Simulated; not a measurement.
# BaHGeGa, a composed functional: a self-consistent calculation at fixed positions

Program: an electronic-structure code (development build), plane waves with its own PAW datasets. The cell is a crystal's, with a point defect. It was generated, and needn't be a real material.

## Input

Lengths are in Å, energies in eV and positions fractional. Keys for the starting density, mixing and convergence are left out.

```yaml
crystal:
  lattice:
    - [4.352091, -0.019136, 0.004603]
    - [-2.192618, 3.754887, -0.002307]
    - [0.00564, -8.0e-06, 5.347293]
  atoms:
    - { symbol: Ba, position: [0.026269, 0.023796, 0.982294] }
    - { symbol: H, position: [0.633249, 0.304086, 0.886506] }
    - { symbol: Ge, position: [0.36612, 0.679289, 0.46154] }
    - { symbol: Ga, position: [0.632215, 0.340575, 0.516036] }
kpoints:
  mp_grid: { grid: [5, 5, 4], shift: [0.5, 0.0, 0.5] }
magnetization:
  spin_polarized: false
scf:
  occupations: { method: cold, width: 0.1678 }
  lower_state_search: "off"
hamiltonian:
  pseudopotentials: { kind: paw }
  xc:
    exchange: { pbe: { weight: 1.0, kappa: 0.491, mu: 0.2188 } }
    correlation: pbe
basis:
  ecutwfc: 420
```

## Result

- Free energy: -14019.6189 eV per cell, -3504.9047 eV per atom (its zero depends on the PAW datasets)
- Energy extrapolated to zero smearing: -14019.6189 eV per cell
- Valence electrons: 38
- k-points at the start of the run: 50
- Spin: not polarised

Electrons near each atom are the smooth valence density's integral over a sphere (radii in Å: Ba 1.40, H 0.66, Ge 1.40, Ga 1.40). The spheres may overlap, only waves up to 11 Å⁻¹ are summed, and the values aren't ionic charges.

| Atom | Electrons |
|---|---|
| Ba 1 | 7.40 |
| H 2 | 0.64 |
| Ge 3 | 12.99 |
| Ga 4 | 12.08 |

Long-wave Fourier components of the smooth valence density, as the integral over the cell of the density times exp(-iG·r), in electrons:

| h k l | d, Å | Re | Im |
|---|---|---|---|
| 0 0 1 | 5.347 | -15.7 | -0.44 |
| 1 -1 0 | 3.777 | -2.44 | -0.49 |
| 1 0 0 | 3.749 | -9.91 | -0.82 |
| 0 1 0 | 3.745 | -5.70 | -0.16 |
| 1 -1 1 | 3.088 | 12.9 | 0.30 |
| 1 -1 -1 | 3.083 | 5.84 | -1.40 |
| 1 0 1 | 3.072 | 12.9 | 1.24 |
| 0 1 1 | 3.068 | 15.8 | -1.24 |
| 0 1 -1 | 3.068 | 8.90 | -2.75 |
| 1 0 -1 | 3.067 | 18.3 | -0.79 |
| 0 0 2 | 2.674 | 18.9 | 3.73 |
| 1 -1 2 | 2.184 | -7.37 | -1.76 |
| 1 -1 -2 | 2.180 | 1.14 | 0.14 |
| 1 0 2 | 2.179 | -4.70 | -1.33 |

This state isn't known to be the ground state.
